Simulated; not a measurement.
# O3PbTi, r2SCAN +U: a self-consistent calculation at fixed positions

Program: an electronic-structure code (development build), plane waves with its own PAW datasets. The cell is strained, with displaced atoms. It was generated, and needn't be a real material.

## Input

Lengths are in Å, energies in eV and positions fractional. Keys for the starting density, mixing and convergence are left out.

```yaml
crystal:
  lattice:
    - [3.8289526, -0.00664026, 0.09448843]
    - [-0.00664026, 3.85554695, -0.01214543]
    - [0.10007704, -0.01286378, 4.04262923]
  atoms:
    - { symbol: O, position: [0.50472154, 0.00204524, 0.60472207] }
    - { symbol: O, position: [0.01445141, 0.50383441, 0.60667204] }
    - { symbol: O, position: [0.49054209, 0.47832012, 0.14668805] }
    - { symbol: Pb, position: [0.99528076, 0.99265196, 0.99929506] }
    - { symbol: Ti, position: [0.49330187, 0.50868087, 0.5389105] }
kpoints:
  mp_grid: { grid: [5, 5, 5], shift: [0.0, 0.0, 0.0] }
magnetization:
  spin_polarized: true
scf:
  occupations: { method: methfessel_paxton, width: 0.0181 }
hamiltonian:
  pseudopotentials: { kind: paw }
  xc: r2scan
  hubbard:
    projectors: all-electron-ortho-atomic
    sites: [{ species: Ti, l: d, u_eff: 6.57 }]
    double_counting: amf
basis:
  ecutwfc: 500
```

## Result

- Free energy: -16135.2044 eV per cell, -3227.0409 eV per atom (its zero depends on the PAW datasets)
- Energy extrapolated to zero smearing: -16135.2044 eV per cell
- Valence electrons: 44
- k-points at the start of the run: 63
- Spin: collinear, with every site's spin moment under 0.01 μB

Electrons near each atom are the smooth valence density's integral over a sphere (radii in Å: O 0.95, Pb 1.40, Ti 1.40). The spheres may overlap, only waves up to 11 Å⁻¹ are summed, and the values aren't ionic charges.

| Atom | Electrons |
|---|---|
| O 1 | 5.79 |
| O 2 | 5.81 |
| O 3 | 5.90 |
| Pb 4 | 11.87 |
| Ti 5 | 13.01 |

Eigenvalues of the Hubbard occupation matrices (spin up; spin down):

- Ti 5 3d: 0.14 0.21 0.21 0.28 0.34; 0.14 0.21 0.21 0.28 0.34

Long-wave Fourier components of the smooth valence density, as the integral over the cell of the density times exp(-iG·r), in electrons:

| h k l | d, Å | Re | Im |
|---|---|---|---|
| 0 0 1 | 4.039 | -4.04 | 4.36 |
| 0 1 0 | 3.856 | -4.29 | 0.25 |
| 1 0 0 | 3.825 | -4.35 | -0.70 |
| 1 0 1 | 2.849 | 11.2 | 2.41 |
| 0 1 -1 | 2.797 | 11.5 | -2.16 |
| 0 1 1 | 2.780 | 10.3 | 1.29 |
| 1 -1 0 | 2.720 | 9.06 | 0.58 |
| 1 0 -1 | 2.711 | 10.6 | -1.25 |
| 1 1 0 | 2.711 | 9.00 | 1.92 |
| 1 -1 1 | 2.299 | 7.29 | -7.09 |
| 1 1 1 | 2.284 | 7.91 | -5.51 |
| 1 1 -1 | 2.220 | 7.16 | 6.18 |
| 1 -1 -1 | 2.216 | 7.97 | 4.82 |
| 0 0 2 | 2.019 | 9.23 | -11.3 |

This state isn't known to be the ground state.
